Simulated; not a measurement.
# InZnAu2, r2SCAN: a self-consistent calculation at fixed positions

Program: an electronic-structure code (development build), plane waves with its own PAW datasets. The cell is a known structure type with other elements put in, then strained and with its atoms displaced. It was generated, and needn't be a real material.

## Input

Lengths are in Å, energies in eV and positions fractional. Keys for the starting density, mixing and convergence are left out.

```yaml
crystal:
  lattice:
    - [0.145256, 3.448673, 3.284981]
    - [3.49173, 0.038486, 3.391751]
    - [3.459639, 3.523351, 0.070578]
  atoms:
    - { symbol: In, position: [0.037841, 0.977685, 0.961882] }
    - { symbol: Zn, position: [0.505739, 0.506564, 0.562538] }
    - { symbol: Au, position: [0.232589, 0.25442, 0.204422] }
    - { symbol: Au, position: [0.751897, 0.715674, 0.703161] }
kpoints:
  mp_grid: { grid: [5, 5, 5], shift: [0.5, 0.5, 0.5] }
magnetization:
  spin_polarized: false
scf:
  occupations: { method: fermi_dirac, width: 0.0458 }
  lower_state_search: "off"
hamiltonian:
  pseudopotentials: { kind: paw }
  xc: r2scan
basis:
  ecutwfc: 500
```

## Result

- Free energy: -35264.5062 eV per cell, -8816.1265 eV per atom (its zero depends on the PAW datasets)
- Energy extrapolated to zero smearing: -35264.5019 eV per cell
- Valence electrons: 63
- k-points at the start of the run: 63
- Spin: not polarised

Electrons near each atom are the smooth valence density's integral over a sphere (radii in Å: In 1.40, Zn 1.40, Au 1.40). The spheres may overlap, only waves up to 11 Å⁻¹ are summed, and the values aren't ionic charges.

| Atom | Electrons |
|---|---|
| In 1 | 11.44 |
| Zn 2 | 11.28 |
| Au 3 | 17.87 |
| Au 4 | 17.91 |

Long-wave Fourier components of the smooth valence density, as its integral over the cell times exp(-iG·r), in electrons:

| h k l | d, Å | Re | Im |
|---|---|---|---|
| 1 1 1 | 4.011 | 2.34 | 6.47 |
| 0 1 0 | 3.954 | -3.88 | 1.35 |
| 0 0 1 | 3.897 | 0.00 | 5.79 |
| 1 0 0 | 3.787 | 1.00 | -1.70 |
| 1 0 1 | 3.465 | -8.07 | -12.6 |
| 0 1 1 | 3.398 | -8.00 | -10.4 |
| 1 1 0 | 3.300 | -8.16 | -5.11 |
| 1 1 2 | 2.468 | 24.8 | 9.26 |
| 1 2 1 | 2.433 | 28.2 | 7.36 |
| 0 1 -1 | 2.404 | 30.9 | -1.66 |
| 1 -1 0 | 2.387 | 30.8 | -2.96 |
| 2 1 1 | 2.375 | 28.3 | 4.36 |
| 1 0 -1 | 2.307 | 28.7 | -4.31 |
| 2 1 2 | 2.099 | 0.84 | 5.88 |

This state isn't known to be the ground state.
